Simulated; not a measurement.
# Lu4Ge8Pd4, r2SCAN: a self-consistent calculation at fixed positions

Program: an electronic-structure code (development build), plane waves with its own PAW datasets. The cell is a known structure type with other elements put in, at an estimated volume. It was generated, and needn't be a real material.

## Input

Lengths are in Å, energies in eV and positions fractional. Keys for the starting density, mixing and convergence are left out.

```yaml
crystal:
  lattice:
    - [0.0, 8.580646, 0.0]
    - [4.17147, 0.0, 0.0]
    - [2.085735, 4.290323, -8.023078]
  atoms:
    - { symbol: Lu, position: [0.7966, 0.2966, 0.4068] }
    - { symbol: Lu, position: [0.2034, 0.7034, 0.5932] }
    - { symbol: Lu, position: [0.76146, 0.5, 0.0] }
    - { symbol: Lu, position: [0.23854, 0.5, 0.0] }
    - { symbol: Ge, position: [0.92278, 0.92278, 0.15444] }
    - { symbol: Ge, position: [0.07722, 0.07722, 0.84556] }
    - { symbol: Ge, position: [0.46061, 0.30345, 0.3931] }
    - { symbol: Ge, position: [0.14629, 0.30345, 0.3931] }
    - { symbol: Ge, position: [0.53939, 0.69655, 0.6069] }
    - { symbol: Ge, position: [0.85371, 0.69655, 0.6069] }
    - { symbol: Ge, position: [0.57946, 0.07946, 0.84108] }
    - { symbol: Ge, position: [0.42054, 0.92054, 0.15892] }
    - { symbol: Pd, position: [0.39578, 0.1474, 0.7052] }
    - { symbol: Pd, position: [0.89902, 0.1474, 0.7052] }
    - { symbol: Pd, position: [0.60422, 0.8526, 0.2948] }
    - { symbol: Pd, position: [0.10098, 0.8526, 0.2948] }
kpoints:
  mp_grid: { grid: [3, 5, 3], shift: [0.0, 0.0, 0.5] }
magnetization:
  spin_polarized: false
scf:
  occupations: { method: methfessel_paxton, width: 0.0699 }
  lower_state_search: "off"
hamiltonian:
  pseudopotentials: { kind: paw }
  xc: r2scan
basis:
  ecutwfc: 500
```

## Result

- Free energy: -121351.5737 eV per cell, -7584.4734 eV per atom (its zero depends on the PAW datasets)
- Energy extrapolated to zero smearing: -121351.5741 eV per cell
- Valence electrons: 284
- k-points at the start of the run: 16
- Spin: not polarised

Electrons near each atom are the smooth valence density's integral over a sphere (radii in Å: Lu 1.40, Ge 1.40, Pd 1.40). The spheres may overlap, only waves up to 11 Å⁻¹ are summed, and the values aren't ionic charges.

| Atom | Electrons |
|---|---|
| Lu 1 | 22.92 |
| Lu 2 | 22.92 |
| Lu 3 | 22.72 |
| Lu 4 | 22.72 |
| Ge 5 | 13.34 |
| Ge 6 | 13.34 |
| Ge 7 | 13.31 |
| Ge 8 | 13.31 |
| Ge 9 | 13.31 |
| Ge 10 | 13.31 |
| Ge 11 | 13.14 |
| Ge 12 | 13.14 |
| Pd 13 | 17.83 |
| Pd 14 | 17.83 |
| Pd 15 | 17.83 |
| Pd 16 | 17.83 |

Long-wave Fourier components of the smooth valence density, as its integral over the cell times exp(-iG·r), in electrons:

| h k l | d, Å | Re | Im |
|---|---|---|---|
| 0 0 1 | 8.023 | -23.0 | 0.00 |
| 1 0 0 | 7.567 | 7.92 | 0.00 |
| 1 0 1 | 7.567 | 7.92 | 0.00 |
| 1 0 2 | 4.539 | -6.84 | 0.00 |
| 1 0 -1 | 4.539 | -6.84 | 0.00 |
| 2 0 1 | 4.290 | -29.3 | 0.00 |
| 0 1 0 | 4.037 | 7.45 | 0.00 |
| 0 1 1 | 4.037 | 7.44 | 0.00 |
| 0 0 2 | 4.011 | 0.21 | 0.00 |
| 2 0 0 | 3.783 | -17.6 | 0.00 |
| 2 0 2 | 3.783 | -17.6 | 0.00 |
| 1 1 1 | 3.752 | -16.8 | 0.00 |
| 1 -1 0 | 3.752 | -16.8 | 0.00 |
| 1 1 0 | 3.398 | 10.4 | 0.00 |

This state isn't known to be the ground state.
